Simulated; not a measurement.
# Ge8V4Cd3, PBE: a self-consistent calculation at fixed positions

Program: an electronic-structure code (development build), plane waves with its own PAW datasets. The cell is a known structure type with other elements put in, at an estimated volume. It was generated, and needn't be a real material.

## Input

Lengths are in Å, energies in eV and positions fractional. Keys for the starting density, mixing and convergence are left out.

```yaml
crystal:
  lattice:
    - [0.0, 0.0, 6.706042]
    - [-1.952066, -6.269288, -3.353021]
    - [5.843736, 0.0, 3.353021]
  atoms:
    - { symbol: Ge, position: [0.7534, 0.7667, 0.2599] }
    - { symbol: Ge, position: [0.755, 0.766, 0.7608] }
    - { symbol: Ge, position: [0.2502, 0.766, 0.7608] }
    - { symbol: Ge, position: [0.7532, 0.2649, 0.7585] }
    - { symbol: Ge, position: [0.2697, 0.8134, 0.274] }
    - { symbol: V, position: [0.5242, 0.0099, 0.9615] }
    - { symbol: Cd, position: [0.3412, 0.5688, 0.8864] }
    - { symbol: Ge, position: [0.7325, 0.2178, 0.2434] }
    - { symbol: Ge, position: [0.2419, 0.2178, 0.2434] }
    - { symbol: V, position: [0.5232, 0.01, 0.528] }
    - { symbol: V, position: [0.9588, 0.01, 0.528] }
    - { symbol: Ge, position: [0.2379, 0.2186, 0.7428] }
    - { symbol: Cd, position: [0.8855, 0.5688, 0.342] }
    - { symbol: Cd, position: [0.3413, 0.5688, 0.342] }
    - { symbol: V, position: [0.0, 0.0, 0.0] }
kpoints:
  mp_grid: { grid: [3, 3, 3], shift: [0.0, 0.5, 0.0] }
magnetization:
  spin_polarized: false
scf:
  occupations: { method: fermi_dirac }
  lower_state_search: "off"
hamiltonian:
  pseudopotentials: { kind: paw }
  xc: pbe
basis:
  ecutwfc: 420
```

## Result

- Free energy: -70760.0514 eV per cell, -4717.3368 eV per atom (its zero depends on the PAW datasets)
- Energy extrapolated to zero smearing: -70759.8875 eV per cell
- Valence electrons: 224
- k-points at the start of the run: 10
- Spin: not polarised

Electrons near each atom are the smooth valence density's integral over a sphere (radii in Å: Ge 1.40, V 1.40, Cd 1.40). The spheres may overlap, only waves up to 11 Å⁻¹ are summed, and the values aren't ionic charges.

| Atom | Electrons |
|---|---|
| Ge 1 | 13.48 |
| Ge 2 | 13.47 |
| Ge 3 | 13.47 |
| Ge 4 | 13.17 |
| Ge 5 | 13.63 |
| V 6 | 12.72 |
| Cd 7 | 19.43 |
| Ge 8 | 13.37 |
| Ge 9 | 13.37 |
| V 10 | 12.70 |
| V 11 | 12.70 |
| Ge 12 | 13.40 |
| Cd 13 | 19.43 |
| Cd 14 | 19.43 |
| V 15 | 12.61 |

Long-wave Fourier components of the smooth valence density, as its integral over the cell times exp(-iG·r), in electrons:

| h k l | d, Å | Re | Im |
|---|---|---|---|
| 0 1 0 | 6.269 | 12.4 | 20.0 |
| 0 0 1 | 5.580 | -5.71 | -11.1 |
| 1 0 0 | 5.557 | -6.38 | -11.6 |
| 1 -1 1 | 5.557 | -6.38 | 11.6 |
| 0 1 -1 | 4.965 | -2.19 | -18.7 |
| 1 0 1 | 4.946 | -2.28 | -17.8 |
| 1 -1 0 | 4.946 | -2.28 | 17.8 |
| 0 1 1 | 3.662 | 10.2 | 10.2 |
| 1 1 0 | 3.657 | 10.0 | 10.6 |
| 1 -2 1 | 3.657 | 10.0 | -10.6 |
| 1 0 -1 | 3.369 | -11.7 | -1.20 |
| 1 -1 2 | 3.369 | -11.7 | 1.20 |
| 2 -1 1 | 3.353 | -11.8 | 0.00 |
| 0 2 -1 | 3.164 | 7.29 | 11.2 |

This state isn't known to be the ground state.
